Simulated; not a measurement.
# Cu2FeGeSe4, revPBE +U: a self-consistent calculation at fixed positions

Program: an electronic-structure code (development build), plane waves with its own PAW datasets. The cell is a known structure type with other elements put in, at an estimated volume. It was generated, and needn't be a real material.

## Input

Lengths are in Å, energies in eV and positions fractional. Keys for the starting density, mixing and convergence are left out.

```yaml
crystal:
  lattice:
    - [0.0, 5.626899, 0.0]
    - [5.626899, 0.0, 0.0]
    - [2.813449, 2.813449, -5.537583]
  atoms:
    - { symbol: Cu, position: [0.75, 0.25, 0.5] }
    - { symbol: Cu, position: [0.25, 0.75, 0.5] }
    - { symbol: Fe, position: [0.0, 0.0, 0.0] }
    - { symbol: Ge, position: [0.5, 0.5, 0.0] }
    - { symbol: Se, position: [0.62593, 0.62593, 0.25976] }
    - { symbol: Se, position: [0.37407, 0.88569, 0.74024] }
    - { symbol: Se, position: [0.11431, 0.11431, 0.25976] }
    - { symbol: Se, position: [0.88569, 0.37407, 0.74024] }
kpoints:
  mp_grid: { grid: [4, 4, 3], shift: [0.5, 0.5, 0.5] }
magnetization:
  spin_polarized: false
scf:
  occupations: { method: fermi_dirac }
  lower_state_search: "off"
hamiltonian:
  pseudopotentials: { kind: paw }
  xc: revpbe
  hubbard:
    projectors: atomic
    sites:
      - { species: Cu, l: d, u_eff: 6.94 }
      - { species: Fe, l: d, u_eff: 1.01 }
basis:
  ecutwfc: 420
```

## Result

- Free energy: -43933.2336 eV per cell, -5491.6542 eV per atom (its zero depends on the PAW datasets)
- Energy extrapolated to zero smearing: -43933.1242 eV per cell
- Valence electrons: 132
- k-points at the start of the run: 16
- Spin: not polarised

Electrons near each atom are the smooth valence density's integral over a sphere (radii in Å: Cu 1.40, Fe 1.40, Ge 1.40, Se 1.40). The spheres may overlap, only waves up to 11 Å⁻¹ are summed, and the values aren't ionic charges.

| Atom | Electrons |
|---|---|
| Cu 1 | 18.67 |
| Cu 2 | 18.67 |
| Fe 3 | 15.52 |
| Ge 4 | 12.84 |
| Se 5 | 15.10 |
| Se 6 | 15.10 |
| Se 7 | 15.10 |
| Se 8 | 15.10 |

Eigenvalues of the Hubbard occupation matrices (for one spin):

- Cu 1 3d: 0.98 0.99 0.99 0.99 0.99
- Cu 2 3d: 0.98 0.99 0.99 0.99 0.99
- Fe 3 3d: 0.52 0.60 0.60 0.92 0.96

Long-wave Fourier components of the smooth valence density, as its integral over the cell times exp(-iG·r), in electrons:

| h k l | d, Å | Re | Im |
|---|---|---|---|
| 0 0 1 | 5.538 | -11.8 | 0.00 |
| 0 1 0 | 5.017 | 3.50 | 0.00 |
| 0 1 1 | 5.017 | 3.50 | 0.00 |
| 1 0 0 | 5.017 | 3.50 | 0.00 |
| 1 0 1 | 5.017 | 3.50 | 0.00 |
| 1 1 1 | 3.979 | -8.45 | 0.00 |
| 1 -1 0 | 3.979 | -8.45 | 0.00 |
| 1 1 0 | 3.231 | 52.0 | -45.3 |
| 1 1 2 | 3.231 | 52.0 | 45.3 |
| 1 -1 1 | 3.231 | 52.0 | -45.3 |
| 1 -1 -1 | 3.231 | 52.0 | 45.3 |
| 0 1 -1 | 3.087 | 0.66 | 0.00 |
| 1 0 -1 | 3.087 | 0.66 | 0.00 |
| 0 1 2 | 3.087 | 0.66 | 0.00 |

This state isn't known to be the ground state.
